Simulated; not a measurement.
# Sr2F8Cu2, PBE: a self-consistent calculation at fixed positions

Program: an electronic-structure code (development build), plane waves with its own PAW datasets. The cell is a slab in vacuum. It was generated, and needn't be a real material.

## Input

Lengths are in Å, energies in eV and positions fractional. Keys for the starting density, mixing and convergence are left out.

```yaml
crystal:
  lattice:
    - [5.533675, 0.0, 0.0]
    - [3.101999, -6.096028, 0.0]
    - [0.0, 0.0, 21.10889475]
  atoms:
    - { symbol: Sr, position: [0.060264, 0.851621, 0.58742399] }
    - { symbol: Sr, position: [0.66342, 0.658952, 0.47318286] }
    - { symbol: F, position: [0.58273, 0.105999, 0.59732615] }
    - { symbol: F, position: [0.2462, 0.800029, 0.40267385] }
    - { symbol: F, position: [0.326288, 0.98596, 0.5145862] }
    - { symbol: F, position: [0.883416, 0.916294, 0.47733554] }
    - { symbol: F, position: [0.686315, 0.308759, 0.42130724] }
    - { symbol: F, position: [0.150667, 0.374548, 0.46157574] }
    - { symbol: F, position: [0.870313, 0.588338, 0.57733155] }
    - { symbol: F, position: [0.399295, 0.504096, 0.54277108] }
    - { symbol: Cu, position: [0.372138, 0.218294, 0.53351501] }
    - { symbol: Cu, position: [0.990911, 0.050247, 0.40967173] }
kpoints:
  mp_grid: { grid: [4, 3, 1], shift: [0.5, 0.5, 0.0] }
magnetization:
  spin_polarized: false
scf:
  occupations: { method: fermi_dirac, width: 0.135 }
  lower_state_search: "off"
hamiltonian:
  pseudopotentials: { kind: paw }
  xc: pbe
efield:
  axis: 3
  dipole_correction: true
  amplitude: 0.07
basis:
  ecutwfc: 420
```

## Result

- Free energy: -26812.0944 eV per cell, -2234.3412 eV per atom (its zero depends on the PAW datasets)
- Energy extrapolated to zero smearing: -26811.9015 eV per cell
- Valence electrons: 114
- k-points at the start of the run: 6
- Spin: not polarised

Electrons near each atom are the smooth valence density's integral over a sphere (radii in Å: Sr 1.40, F 0.96, Cu 1.40). The spheres may overlap, only waves up to 11 Å⁻¹ are summed, and the values aren't ionic charges.

| Atom | Electrons |
|---|---|
| Sr 1 | 8.00 |
| Sr 2 | 8.04 |
| F 3 | 6.77 |
| F 4 | 6.79 |
| F 5 | 6.77 |
| F 6 | 6.70 |
| F 7 | 6.69 |
| F 8 | 6.65 |
| F 9 | 6.67 |
| F 10 | 6.68 |
| Cu 11 | 19.56 |
| Cu 12 | 19.52 |

Long-wave Fourier components of the smooth valence density, as the integral over the cell of the density times exp(-iG·r), in electrons:

| h k l | d, Å | Re | Im |
|---|---|---|---|
| 0 0 1 | 21.109 | -103 | -3.06 |
| 0 0 2 | 10.554 | 75.4 | 4.53 |
| 0 0 3 | 7.036 | -39.0 | -3.39 |
| 0 1 0 | 6.096 | 20.3 | -10.9 |
| 0 1 1 | 5.857 | -17.6 | 5.00 |
| 0 1 -1 | 5.857 | -16.1 | 16.4 |
| 0 1 2 | 5.279 | 9.10 | -0.30 |
| 0 1 -2 | 5.279 | 7.29 | -19.4 |
| 0 0 4 | 5.277 | 5.20 | -0.44 |
| 1 1 0 | 5.140 | 7.34 | 9.86 |
| 1 1 1 | 4.994 | -13.6 | -25.9 |
| 1 1 -1 | 4.994 | 6.62 | 7.81 |
| 1 0 0 | 4.932 | 4.69 | -10.6 |
| 1 0 1 | 4.803 | -1.21 | -0.10 |

This state isn't known to be the ground state.
